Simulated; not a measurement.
# Se6Yb2Nd2, r2SCAN: a self-consistent calculation at fixed positions

Program: an electronic-structure code (development build), plane waves with its own PAW datasets. The cell is strained, with displaced atoms. It was generated, and needn't be a real material.

## Input

Lengths are in Å, energies in eV and positions fractional. Keys for the starting density, mixing and convergence are left out.

```yaml
crystal:
  lattice:
    - [3.944084, 0.010477, -0.007815]
    - [1.954961, -6.461406, -0.012877]
    - [0.019256, -0.013556, -9.729979]
  atoms:
    - { symbol: Se, position: [0.060256, 0.838804, 0.75266] }
    - { symbol: Se, position: [0.925825, 0.171088, 0.251688] }
    - { symbol: Yb, position: [0.982279, 0.022887, 0.998925] }
    - { symbol: Yb, position: [0.996616, 0.012546, 0.4985] }
    - { symbol: Se, position: [0.362522, 0.297286, 0.931866] }
    - { symbol: Se, position: [0.627694, 0.733369, 0.432596] }
    - { symbol: Se, position: [0.638969, 0.713745, 0.061265] }
    - { symbol: Se, position: [0.361931, 0.29047, 0.572961] }
    - { symbol: Nd, position: [0.724252, 0.501867, 0.750403] }
    - { symbol: Nd, position: [0.256751, 0.480188, 0.247345] }
kpoints:
  mp_grid: { grid: [5, 3, 2], shift: [0.0, 0.5, 0.5] }
magnetization:
  spin_polarized: false
scf:
  occupations: { method: fermi_dirac }
  lower_state_search: standard
hamiltonian:
  pseudopotentials: { kind: paw }
  xc: r2scan
basis:
  ecutwfc: 500
```

## Result

- Free energy: -75184.9064 eV per cell, -7518.4906 eV per atom (its zero depends on the PAW datasets)
- Energy extrapolated to zero smearing: -75184.4150 eV per cell
- Valence electrons: 172
- k-points at the start of the run: 15
- Spin: not polarised

Electrons near each atom are the smooth valence density's integral over a sphere (radii in Å: Se 1.40, Yb 1.40, Nd 1.40). The spheres may overlap, only waves up to 11 Å⁻¹ are summed, and the values aren't ionic charges.

| Atom | Electrons |
|---|---|
| Se 1 | 15.20 |
| Se 2 | 15.32 |
| Yb 3 | 22.12 |
| Yb 4 | 22.14 |
| Se 5 | 15.21 |
| Se 6 | 15.13 |
| Se 7 | 15.09 |
| Se 8 | 15.18 |
| Nd 9 | 11.43 |
| Nd 10 | 11.44 |

Long-wave Fourier components of the smooth valence density, as its integral over the cell times exp(-iG·r), in electrons:

| h k l | d, Å | Re | Im |
|---|---|---|---|
| 0 0 1 | 9.730 | 0.76 | 1.04 |
| 0 1 0 | 6.467 | 22.1 | -5.85 |
| 0 1 1 | 5.393 | -5.75 | -1.98 |
| 0 1 -1 | 5.379 | 0.78 | -0.25 |
| 0 0 2 | 4.865 | 29.2 | 1.32 |
| 0 1 2 | 3.893 | 32.4 | 0.95 |
| 0 1 -2 | 3.882 | 35.4 | -2.90 |
| 1 0 0 | 3.778 | 24.9 | 2.87 |
| 1 1 0 | 3.767 | 28.2 | -0.13 |
| 1 0 1 | 3.526 | 9.70 | 1.02 |
| 1 0 -1 | 3.518 | -9.13 | 2.85 |
| 1 1 1 | 3.518 | -14.0 | 2.40 |
| 1 1 -1 | 3.507 | 15.5 | -1.06 |
| 0 0 3 | 3.243 | 1.61 | 0.71 |

This state isn't known to be the ground state.
